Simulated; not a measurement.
# Ge2Ru2Yb, PBEsol: a self-consistent calculation at fixed positions

Program: an electronic-structure code (development build), plane waves with its own PAW datasets. The cell is strained, with displaced atoms. It was generated, and needn't be a real material.

## Input

Lengths are in Å, energies in eV and positions fractional. Keys for the starting density, mixing and convergence are left out.

```yaml
crystal:
  lattice:
    - [-0.010642, 4.250656, 0.061067]
    - [4.214494, -0.010642, 0.003852]
    - [2.097452, 2.049082, -4.944956]
  atoms:
    - { symbol: Ge, position: [0.358333, 0.378265, 0.25281] }
    - { symbol: Ge, position: [0.622452, 0.622238, 0.743156] }
    - { symbol: Ru, position: [0.755194, 0.245135, 0.491429] }
    - { symbol: Ru, position: [0.251877, 0.759733, 0.500243] }
    - { symbol: Yb, position: [0.998311, 0.993924, 0.989264] }
kpoints:
  mp_grid: { grid: [5, 5, 4], shift: [0.0, 0.5, 0.0] }
magnetization:
  spin_polarized: false
scf:
  occupations: { method: fermi_dirac, width: 0.0232 }
  lower_state_search: "off"
hamiltonian:
  pseudopotentials: { kind: paw }
  xc: pbesol
basis:
  ecutwfc: 420
```

## Result

- Free energy: -33819.1755 eV per cell, -6763.8351 eV per atom (its zero depends on the PAW datasets)
- Energy extrapolated to zero smearing: -33819.1699 eV per cell
- Valence electrons: 84
- k-points at the start of the run: 51
- Spin: not polarised

Electrons near each atom are the smooth valence density's integral over a sphere (radii in Å: Ge 1.40, Ru 1.40, Yb 1.40). The spheres may overlap, only waves up to 11 Å⁻¹ are summed, and the values aren't ionic charges.

| Atom | Electrons |
|---|---|
| Ge 1 | 13.51 |
| Ge 2 | 13.49 |
| Ru 3 | 15.36 |
| Ru 4 | 15.37 |
| Yb 5 | 21.98 |

Long-wave Fourier components of the smooth valence density, as its integral over the cell times exp(-iG·r), in electrons:

| h k l | d, Å | Re | Im |
|---|---|---|---|
| 0 0 1 | 4.976 | -6.83 | 0.68 |
| 1 0 0 | 3.949 | 4.18 | -0.70 |
| 0 1 0 | 3.884 | 3.93 | 0.73 |
| 0 1 1 | 3.878 | 2.11 | 1.80 |
| 1 0 1 | 3.868 | 3.34 | 0.31 |
| 1 -1 0 | 3.000 | 16.4 | 0.89 |
| 1 1 1 | 2.985 | 16.3 | 3.52 |
| 1 0 -1 | 2.652 | 28.1 | -0.18 |
| 0 1 -1 | 2.609 | 27.4 | -0.61 |
| 0 1 2 | 2.604 | 29.9 | 2.96 |
| 1 -1 -1 | 2.591 | 29.7 | -2.05 |
| 1 1 0 | 2.584 | 30.9 | 0.07 |
| 1 0 2 | 2.579 | 26.6 | 3.22 |
| 1 -1 1 | 2.548 | 31.5 | 0.93 |

This state isn't known to be the ground state.
